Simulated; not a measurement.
# BaZnTe8Al4, a composed functional: a self-consistent calculation at fixed positions

Program: an electronic-structure code (development build), plane waves with its own PAW datasets. The cell is a crystal's, with a point defect. It was generated, and needn't be a real material.

## Input

Lengths are in Å, energies in eV and positions fractional. Keys for the starting density, mixing and convergence are left out.

```yaml
crystal:
  lattice:
    - [8.018585, 0.027666, 2.8e-05]
    - [0.027666, 8.063576, 0.023937]
    - [2.2e-05, 0.018869, 6.27246]
  atoms:
    - { symbol: Ba, position: [0.242595, 0.238908, 0.002836] }
    - { symbol: Zn, position: [0.7122, 0.768999, 0.993513] }
    - { symbol: Te, position: [0.923742, 0.116213, 0.730953] }
    - { symbol: Te, position: [0.442133, 0.895331, 0.730522] }
    - { symbol: Te, position: [0.582345, 0.424892, 0.787773] }
    - { symbol: Te, position: [0.094194, 0.564457, 0.755163] }
    - { symbol: Te, position: [0.915833, 0.429096, 0.280708] }
    - { symbol: Te, position: [0.426836, 0.572448, 0.266061] }
    - { symbol: Te, position: [0.56915, 0.102247, 0.236966] }
    - { symbol: Te, position: [0.089401, 0.899699, 0.291946] }
    - { symbol: Al, position: [0.739405, 0.252909, 0.980972] }
    - { symbol: Al, position: [0.248705, 0.756767, 0.979717] }
    - { symbol: Al, position: [0.716052, 0.259898, 0.463625] }
    - { symbol: Al, position: [0.24598, 0.75413, 0.564589] }
kpoints:
  mp_grid: { grid: [3, 3, 3], shift: [0.5, 0.5, 0.5] }
magnetization:
  spin_polarized: false
scf:
  occupations: { method: gaussian, width: 0.0717 }
  lower_state_search: "off"
hamiltonian:
  pseudopotentials: { kind: paw }
  xc: { exchange: r2scan, correlation: pbe }
basis:
  ecutwfc: 500
```

## Result

- Free energy: -67409.4968 eV per cell, -4814.9641 eV per atom (its zero depends on the PAW datasets)
- Energy extrapolated to zero smearing: -67409.4952 eV per cell
- Valence electrons: 162
- k-points at the start of the run: 14
- Spin: not polarised

Electrons near each atom are the smooth valence density's integral over a sphere (radii in Å: Ba 1.40, Zn 1.40, Te 1.40, Al 1.40). The spheres may overlap, only waves up to 11 Å⁻¹ are summed, and the values aren't ionic charges.

| Atom | Electrons |
|---|---|
| Ba 1 | 7.41 |
| Zn 2 | 10.60 |
| Te 3 | 14.33 |
| Te 4 | 14.45 |
| Te 5 | 14.43 |
| Te 6 | 14.44 |
| Te 7 | 14.29 |
| Te 8 | 14.18 |
| Te 9 | 14.49 |
| Te 10 | 14.30 |
| Al 11 | 2.72 |
| Al 12 | 2.37 |
| Al 13 | 2.57 |
| Al 14 | 2.90 |

Long-wave Fourier components of the smooth valence density, as its integral over the cell times exp(-iG·r), in electrons:

| h k l | d, Å | Re | Im |
|---|---|---|---|
| 0 1 0 | 8.063 | -5.08 | 1.12 |
| 1 0 0 | 8.018 | -5.39 | 2.45 |
| 0 0 1 | 6.272 | 12.2 | 1.23 |
| 1 1 0 | 5.705 | 15.3 | -4.22 |
| 1 -1 0 | 5.666 | -17.9 | 4.71 |
| 0 1 1 | 4.965 | -2.54 | -0.24 |
| 1 0 -1 | 4.941 | -8.45 | 5.28 |
| 1 0 1 | 4.940 | -9.32 | 7.01 |
| 0 1 -1 | 4.937 | -1.89 | 1.18 |
| 1 1 1 | 4.229 | -11.2 | 2.00 |
| 1 -1 -1 | 4.213 | 27.8 | 2.30 |
| 1 1 -1 | 4.212 | -21.5 | 2.87 |
| 1 -1 1 | 4.196 | 3.84 | 0.44 |
| 0 2 0 | 4.032 | 21.5 | 2.27 |

This state isn't known to be the ground state.
